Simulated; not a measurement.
# F6CdPt, PBE: a self-consistent calculation at fixed positions

Program: an electronic-structure code (development build), plane waves with its own PAW datasets. The cell is strained, with displaced atoms. It was generated, and needn't be a real material.

## Input

Lengths are in Å, energies in eV and positions fractional. Keys for the starting density, mixing and convergence are left out.

```yaml
crystal:
  lattice:
    - [4.932269, 0.095636, 0.146345]
    - [-2.383312, 4.342543, -0.034593]
    - [-2.29915, 1.458062, 4.804516]
  atoms:
    - { symbol: F, position: [0.24307, 0.077517, 0.787183] }
    - { symbol: F, position: [0.914436, 0.372607, 0.779075] }
    - { symbol: F, position: [0.624303, 0.754488, 0.787218] }
    - { symbol: F, position: [0.758715, 0.922803, 0.206245] }
    - { symbol: F, position: [0.080078, 0.620023, 0.214524] }
    - { symbol: F, position: [0.37139, 0.25056, 0.206175] }
    - { symbol: Cd, position: [0.499969, 0.496685, 0.500411] }
    - { symbol: Pt, position: [0.996792, 0.997849, 0.002406] }
kpoints:
  mp_grid: { grid: [4, 4, 4], shift: [0.5, 0.0, 0.5] }
magnetization:
  spin_polarized: false
scf:
  occupations: { method: fermi_dirac }
  lower_state_search: "off"
hamiltonian:
  pseudopotentials: { kind: paw }
  xc: pbe
basis:
  ecutwfc: 420
```

## Result

- Free energy: -25623.0508 eV per cell, -3202.8813 eV per atom (its zero depends on the PAW datasets)
- Energy extrapolated to zero smearing: -25623.0508 eV per cell
- Valence electrons: 80
- k-points at the start of the run: 32
- Spin: not polarised

Electrons near each atom are the smooth valence density's integral over a sphere (radii in Å: F 0.96, Cd 1.40, Pt 1.40). The spheres may overlap, only waves up to 11 Å⁻¹ are summed, and the values aren't ionic charges.

| Atom | Electrons |
|---|---|
| F 1 | 6.83 |
| F 2 | 6.78 |
| F 3 | 6.73 |
| F 4 | 6.90 |
| F 5 | 6.77 |
| F 6 | 6.74 |
| Cd 7 | 18.67 |
| Pt 8 | 18.53 |

Long-wave Fourier components of the smooth valence density, as the integral over the cell of the density times exp(-iG·r), in electrons:

| h k l | d, Å | Re | Im |
|---|---|---|---|
| 0 0 1 | 4.858 | 6.63 | 0.03 |
| 1 0 0 | 4.250 | 0.12 | 0.31 |
| 0 1 0 | 4.183 | -0.30 | -0.37 |
| 1 -1 -1 | 4.015 | -0.01 | 0.84 |
| 0 1 1 | 3.785 | 30.7 | 0.66 |
| 1 -1 0 | 3.725 | 30.4 | 0.05 |
| 1 0 -1 | 3.650 | 29.8 | 0.70 |
| 1 0 1 | 2.882 | 21.1 | -0.27 |
| 0 1 -1 | 2.781 | 21.6 | 0.24 |
| 1 -1 -2 | 2.704 | 20.6 | 0.14 |
| 1 1 0 | 2.557 | 7.09 | 0.50 |
| 1 -2 -1 | 2.474 | 5.75 | -0.07 |
| 2 -1 -1 | 2.462 | 6.50 | 0.36 |
| 1 -1 1 | 2.448 | -2.90 | 0.03 |

This state isn't known to be the ground state.
